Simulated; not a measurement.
# Li4C2O6, a composed functional: a self-consistent calculation at fixed positions

Program: an electronic-structure code (development build), plane waves with its own PAW datasets. The cell is strained, with displaced atoms. It was generated, and needn't be a real material.

## Input

Lengths are in Å, energies in eV and positions fractional. Keys for the starting density, mixing and convergence are left out.

```yaml
crystal:
  lattice:
    - [4.323798, 2.44152, -0.049393]
    - [4.42634, -2.613904, -0.21328]
    - [2.900921, -0.239048, -5.525688]
  atoms:
    - { symbol: Li, position: [0.642068, 0.74885, 0.164455] }
    - { symbol: Li, position: [0.257008, 0.355124, 0.333468] }
    - { symbol: Li, position: [0.353331, 0.257175, 0.83545] }
    - { symbol: Li, position: [0.743421, 0.650592, 0.662232] }
    - { symbol: C, position: [0.062392, 0.93414, 0.75212] }
    - { symbol: C, position: [0.93845, 0.070706, 0.24632] }
    - { symbol: O, position: [0.325964, 0.679897, 0.746388] }
    - { symbol: O, position: [0.686058, 0.318143, 0.250309] }
    - { symbol: O, position: [0.080554, 0.212536, 0.688322] }
    - { symbol: O, position: [0.79378, 0.914743, 0.811858] }
    - { symbol: O, position: [0.917917, 0.791535, 0.311055] }
    - { symbol: O, position: [0.201278, 0.086391, 0.189815] }
kpoints:
  mp_grid: { grid: [4, 4, 4], shift: [0.5, 0.5, 0.0] }
magnetization:
  spin_polarized: false
scf:
  occupations: { method: gaussian, width: 0.0396 }
  lower_state_search: "off"
hamiltonian:
  pseudopotentials: { kind: paw }
  xc: { exchange: slater, correlation: lda }
basis:
  ecutwfc: 420
```

## Result

- Free energy: -4632.0436 eV per cell, -386.0036 eV per atom (its zero depends on the PAW datasets)
- Energy extrapolated to zero smearing: -4632.0436 eV per cell
- Valence electrons: 56
- k-points at the start of the run: 32
- Spin: not polarised

Electrons near each atom are the smooth valence density's integral over a sphere (radii in Å: Li 1.40, C 1.06, O 0.95). The spheres may overlap, only waves up to 11 Å⁻¹ are summed, and the values aren't ionic charges.

| Atom | Electrons |
|---|---|
| Li 1 | 3.50 |
| Li 2 | 3.46 |
| Li 3 | 3.50 |
| Li 4 | 3.58 |
| C 5 | 5.68 |
| C 6 | 5.98 |
| O 7 | 5.91 |
| O 8 | 5.98 |
| O 9 | 5.88 |
| O 10 | 5.96 |
| O 11 | 5.88 |
| O 12 | 6.02 |

Long-wave Fourier components of the smooth valence density, as its integral over the cell times exp(-iG·r), in electrons:

| h k l | d, Å | Re | Im |
|---|---|---|---|
| 0 0 1 | 5.428 | -0.07 | -0.07 |
| 1 1 1 | 4.250 | -0.13 | -0.14 |
| 0 1 0 | 4.215 | 9.20 | -0.10 |
| 1 0 0 | 4.199 | 9.67 | 0.22 |
| 0 1 1 | 4.021 | -2.65 | -0.29 |
| 1 1 0 | 3.813 | 3.38 | -0.34 |
| 1 0 1 | 3.735 | 2.53 | -0.36 |
| 1 0 -1 | 3.020 | -8.00 | 0.48 |
| 1 1 2 | 3.018 | -23.4 | 0.14 |
| 0 1 -1 | 2.903 | 8.38 | 0.03 |
| 0 1 2 | 2.719 | -8.15 | 0.28 |
| 0 0 2 | 2.714 | -27.3 | -0.22 |
| 1 1 -1 | 2.581 | 0.15 | 0.20 |
| 1 2 1 | 2.568 | -15.2 | 0.13 |

This state isn't known to be the ground state.
